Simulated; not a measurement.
# Si2Ir2, r2SCAN with spin-orbit coupling: a self-consistent calculation at fixed positions

Program: an electronic-structure code (development build), plane waves with its own PAW datasets. The cell is a crystal's, with a point defect. It was generated, and needn't be a real material.

## Input

Lengths are in Å, energies in eV and positions fractional. Keys for the starting density, mixing and convergence are left out.

```yaml
crystal:
  lattice:
    - [0.014659, 4.053964, 0.013595]
    - [4.109563, 0.014659, 0.011323]
    - [2.048065, 2.017446, -5.022495]
  atoms:
    - { symbol: Si, position: [0.366628, 0.393937, 0.237292] }
    - { symbol: Si, position: [0.611444, 0.666501, 0.715121] }
    - { symbol: Ir, position: [0.722193, 0.259315, 0.518749], spin: 1, spin_axis: [0.3539, 0.34861, -0.86788] }
    - { symbol: Ir, position: [0.239221, 0.767291, 0.50808], spin: 1, spin_axis: [0.3539, 0.34861, -0.86788] }
kpoints:
  mp_grid: { grid: [5, 5, 4], shift: [0.0, 0.5, 0.0] }
magnetization:
  noncollinear: true
  spin_orbit: true
scf:
  occupations: { method: gaussian, width: 0.0197 }
hamiltonian:
  pseudopotentials: { kind: paw_fr }
  xc: r2scan
basis:
  ecutwfc: 500
```

## Result

- Free energy: -25126.5562 eV per cell, -6281.6391 eV per atom (its zero depends on the PAW datasets)
- Energy extrapolated to zero smearing: -25126.5561 eV per cell
- Valence electrons: 42
- k-points at the start of the run: 100
- Spin: spinor wavefunctions, with every site's spin moment under 0.01 μB

Electrons near each atom are the smooth valence density's integral over a sphere (radii in Å: Si 1.40, Ir 1.40). The spheres may overlap, only waves up to 11 Å⁻¹ are summed, and the values aren't ionic charges.

| Atom | Electrons |
|---|---|
| Si 1 | 3.51 |
| Si 2 | 4.36 |
| Ir 3 | 16.23 |
| Ir 4 | 16.25 |

Long-wave Fourier components of the smooth valence density, as the integral over the cell of the density times exp(-iG·r), in electrons:

| h k l | d, Å | Re | Im |
|---|---|---|---|
| 0 0 1 | 5.035 | -28.0 | 2.32 |
| 0 1 0 | 3.812 | -1.60 | 0.41 |
| 0 1 1 | 3.797 | -2.23 | 0.04 |
| 1 0 0 | 3.769 | -3.72 | -0.30 |
| 1 0 1 | 3.752 | -1.59 | -0.47 |
| 1 1 1 | 2.896 | -17.3 | 0.98 |
| 1 -1 0 | 2.876 | -16.9 | -3.37 |
| 0 1 -1 | 2.607 | 0.07 | -0.33 |
| 1 0 -1 | 2.594 | 2.47 | 0.27 |
| 0 1 2 | 2.593 | 0.38 | 0.24 |
| 1 0 2 | 2.577 | 1.20 | 0.34 |
| 1 1 0 | 2.520 | 16.2 | 0.57 |
| 0 0 2 | 2.517 | 15.0 | -3.04 |
| 1 1 2 | 2.501 | 15.9 | -2.12 |

This state isn't known to be the ground state.
